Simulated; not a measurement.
# V2Cs2Co6, a composed functional: a self-consistent calculation at fixed positions

Program: an electronic-structure code (development build), plane waves with its own PAW datasets. The cell is a known structure type with other elements put in, at an estimated volume. It was generated, and needn't be a real material.

## Input

Lengths are in Å, energies in eV and positions fractional. Keys for the starting density, mixing and convergence are left out.

```yaml
crystal:
  lattice:
    - [3.196725, 5.536889, 0.0]
    - [-3.196725, 5.536889, 0.0]
    - [0.0, 0.0, 5.337729]
  atoms:
    - { symbol: V, position: [0.0, 0.0, 0.0] }
    - { symbol: V, position: [0.0, 0.0, 0.5] }
    - { symbol: Cs, position: [0.3333, 0.3334, 0.75] }
    - { symbol: Cs, position: [0.6666, 0.6667, 0.25] }
    - { symbol: Co, position: [0.16, 0.16, 0.25] }
    - { symbol: Co, position: [0.84, 0.32, 0.75] }
    - { symbol: Co, position: [0.68, 0.16, 0.25] }
    - { symbol: Co, position: [0.84, 0.84, 0.75] }
    - { symbol: Co, position: [0.16, 0.68, 0.25] }
    - { symbol: Co, position: [0.32, 0.84, 0.75] }
kpoints:
  mp_grid: { grid: [2, 2, 2], shift: [0, 0, 0] }
magnetization:
  spin_polarized: false
scf:
  occupations: { method: fermi_dirac }
hamiltonian:
  pseudopotentials: { kind: paw }
  xc:
    exchange: pbe
    correlation: pbe
    exx: { coeff: 0.177, omega: 0.245 }
basis:
  ecutwfc: 420
```

## Result

The hybrid ran on the mesh above. Its free energy and density were then corrected to a 3×3×4 mesh, by adding the change that a PBE run showed between the two meshes.

- Free energy: -47903.3819 eV per cell, -4790.3382 eV per atom (its zero depends on the PAW datasets)
- Valence electrons: 146
- k-points at the start of the run: 6
- Spin: not polarised

Electrons near each atom are the smooth valence density's integral over a sphere (radii in Å: V 1.40, Cs 1.40, Co 1.39). The spheres may overlap, only waves up to 11 Å⁻¹ are summed, and the values aren't ionic charges.

| Atom | Electrons |
|---|---|
| V 1 | 13.08 |
| V 2 | 13.08 |
| Cs 3 | 6.78 |
| Cs 4 | 6.78 |
| Co 5 | 16.66 |
| Co 6 | 16.67 |
| Co 7 | 16.67 |
| Co 8 | 16.66 |
| Co 9 | 16.67 |
| Co 10 | 16.67 |

Long-wave Fourier components of the smooth valence density, as its integral over the cell times exp(-iG·r), in electrons:

| h k l | d, Å | Re | Im |
|---|---|---|---|
| 0 1 0 | 5.537 | 36.1 | 0.00 |
| 1 0 0 | 5.537 | 36.1 | 0.00 |
| 1 1 0 | 5.537 | 36.2 | 0.00 |
| 0 1 1 | 3.843 | -14.2 | 0.00 |
| 0 1 -1 | 3.843 | 14.2 | 0.00 |
| 1 0 1 | 3.843 | -14.2 | 0.00 |
| 1 0 -1 | 3.843 | 14.2 | 0.00 |
| 1 1 1 | 3.843 | 14.2 | 0.00 |
| 1 1 -1 | 3.843 | -14.2 | 0.00 |
| 1 -1 0 | 3.197 | -1.66 | 0.00 |
| 1 2 0 | 3.197 | -1.66 | 0.00 |
| 2 1 0 | 3.197 | -1.66 | 0.00 |
| 0 2 0 | 2.768 | -23.0 | 0.00 |
| 2 0 0 | 2.768 | -23.0 | 0.00 |

This state isn't known to be the ground state.
